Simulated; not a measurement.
# Cu2La2Se2O2, RPBE +U with spin-orbit coupling: a self-consistent calculation at fixed positions

Program: an electronic-structure code (development build), plane waves with its own PAW datasets. The cell matches entry 1532344 of the Crystallography Open Database, at 0.978 times its volume per atom.

## Input

Lengths are in Å, energies in eV and positions fractional. Keys for the starting density, mixing and convergence are left out.

```yaml
crystal:
  lattice:
    - [4.03715, 0.0, 0.0]
    - [0.0, 4.03715, 0.0]
    - [0.0, 0.0, 8.732672]
  atoms:
    - { symbol: Cu, position: [0.25, 0.75, 0.5], spin: 1, spin_axis: [0.0, 0.0, 1.0] }
    - { symbol: Cu, position: [0.75, 0.25, 0.5], spin: 1, spin_axis: [0.0, 0.0, 1.0] }
    - { symbol: La, position: [0.25, 0.25, 0.1398] }
    - { symbol: La, position: [0.75, 0.75, 0.8602] }
    - { symbol: Se, position: [0.25, 0.25, 0.6698] }
    - { symbol: Se, position: [0.75, 0.75, 0.3302] }
    - { symbol: O, position: [0.25, 0.75, 0.0] }
    - { symbol: O, position: [0.75, 0.25, 0.0] }
kpoints:
  mp_grid: { grid: [5, 5, 2], shift: [0.5, 0.5, 0.0] }
magnetization:
  noncollinear: true
  spin_orbit: true
scf:
  occupations: { method: fermi_dirac, width: 0.0137 }
hamiltonian:
  pseudopotentials: { kind: paw_fr }
  xc: rpbe
  hubbard:
    projectors: all-electron-ortho-atomic
    sites: [{ species: Cu, l: d, u_eff: 3.12 }]
basis:
  ecutwfc: 420
```

## Result

- Free energy: -37890.8461 eV per cell, -4736.3558 eV per atom (its zero depends on the PAW datasets)
- Energy extrapolated to zero smearing: -37890.8461 eV per cell
- Valence electrons: 104
- k-points at the start of the run: 12
- Spin: spinor wavefunctions, with every site's spin moment under 0.01 μB

Electrons near each atom are the smooth valence density's integral over a sphere (radii in Å: Cu 1.40, La 1.40, Se 1.40, O 0.95). The spheres may overlap, only waves up to 11 Å⁻¹ are summed, and the values aren't ionic charges.

| Atom | Electrons |
|---|---|
| Cu 1 | 18.49 |
| Cu 2 | 18.49 |
| La 3 | 8.35 |
| La 4 | 8.35 |
| Se 5 | 15.17 |
| Se 6 | 15.17 |
| O 7 | 5.74 |
| O 8 | 5.74 |

Eigenvalues of the Hubbard occupation matrices (spin and orbital together):

- Cu 1 3d: 0.98 0.98 0.98 0.98 0.98 0.98 0.99 0.99 0.99 0.99
- Cu 2 3d: 0.98 0.98 0.98 0.98 0.98 0.98 0.99 0.99 0.99 0.99

Long-wave Fourier components of the smooth valence density, as its integral over the cell times exp(-iG·r), in electrons:

| h k l | d, Å | Re | Im |
|---|---|---|---|
| 0 0 1 | 8.733 | -27.4 | 0.00 |
| 0 0 2 | 4.366 | 27.5 | 0.00 |
| 0 1 1 | 3.664 | 13.1 | 0.00 |
| 0 1 -1 | 3.664 | -13.1 | 0.00 |
| 1 0 1 | 3.664 | 13.1 | 0.00 |
| 1 0 -1 | 3.664 | -13.1 | 0.00 |
| 0 1 2 | 2.964 | -26.1 | 0.00 |
| 0 1 -2 | 2.964 | 26.1 | 0.00 |
| 1 0 2 | 2.964 | -26.1 | 0.00 |
| 1 0 -2 | 2.964 | 26.1 | 0.00 |
| 0 0 3 | 2.911 | -5.27 | 0.00 |
| 1 1 0 | 2.855 | 8.88 | 0.00 |
| 1 -1 0 | 2.855 | -8.88 | 0.00 |
| 1 1 1 | 2.713 | -13.8 | 0.00 |

This state isn't known to be the ground state.
